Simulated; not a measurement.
# V2O2Bi2, a composed functional: a self-consistent calculation at fixed positions

Program: an electronic-structure code (development build), plane waves with its own PAW datasets. The cell is a known structure type with other elements put in, then strained and with its atoms displaced. It was generated, and needn't be a real material.

## Input

Lengths are in Å, energies in eV and positions fractional. Keys for the starting density, mixing and convergence are left out.

```yaml
crystal:
  lattice:
    - [3.725479, 0.035515, -0.092837]
    - [0.031799, 3.436311, -0.018111]
    - [-0.207191, -0.045143, 8.523522]
  atoms:
    - { symbol: V, position: [0.278847, 0.23159, 0.086127] }
    - { symbol: V, position: [0.750905, 0.727965, 0.87867] }
    - { symbol: O, position: [0.214173, 0.743253, 0.954342] }
    - { symbol: O, position: [0.750689, 0.308269, 0.040738] }
    - { symbol: Bi, position: [0.274224, 0.759103, 0.325892] }
    - { symbol: Bi, position: [0.705575, 0.263896, 0.671855] }
kpoints:
  mp_grid: { grid: [3, 4, 1], shift: [0, 0, 0] }
magnetization:
  spin_polarized: false
scf:
  occupations: { method: fermi_dirac }
hamiltonian:
  pseudopotentials: { kind: paw }
  xc:
    exchange: pbe
    correlation: pbe
    exx: { coeff: 0.322, omega: 0.177 }
basis:
  ecutwfc: 420
```

## Result

The hybrid ran on the mesh above. Its free energy and density were then corrected to a 5×5×2 mesh, by adding the change that a PBE run showed between the two meshes.

- Free energy: -31756.9346 eV per cell, -5292.8224 eV per atom (its zero depends on the PAW datasets)
- Valence electrons: 68
- k-points at the start of the run: 7
- Spin: not polarised

Electrons near each atom are the smooth valence density's integral over a sphere (radii in Å: V 1.40, O 0.95, Bi 1.40). The spheres may overlap, only waves up to 11 Å⁻¹ are summed, and the values aren't ionic charges.

| Atom | Electrons |
|---|---|
| V 1 | 12.79 |
| V 2 | 12.93 |
| O 3 | 5.83 |
| O 4 | 5.80 |
| Bi 5 | 12.90 |
| Bi 6 | 13.11 |

Long-wave Fourier components of the smooth valence density, as its integral over the cell times exp(-iG·r), in electrons:

| h k l | d, Å | Re | Im |
|---|---|---|---|
| 0 0 1 | 8.515 | 17.5 | 2.20 |
| 0 0 2 | 4.258 | 1.86 | 1.27 |
| 1 0 0 | 3.722 | -4.63 | 0.13 |
| 1 0 -1 | 3.473 | 25.7 | -1.10 |
| 0 1 0 | 3.436 | -2.47 | 0.26 |
| 1 0 1 | 3.350 | -22.0 | -0.70 |
| 0 1 -1 | 3.197 | -3.86 | 1.23 |
| 0 1 1 | 3.175 | 0.40 | -2.90 |
| 1 0 -2 | 2.873 | 0.46 | -5.48 |
| 0 0 3 | 2.838 | 14.7 | -1.34 |
| 1 0 2 | 2.736 | 3.13 | -0.18 |
| 0 1 -2 | 2.687 | 28.7 | -2.82 |
| 0 1 2 | 2.661 | -30.2 | -3.53 |
| 1 1 0 | 2.548 | 5.83 | -0.98 |

This state isn't known to be the ground state.
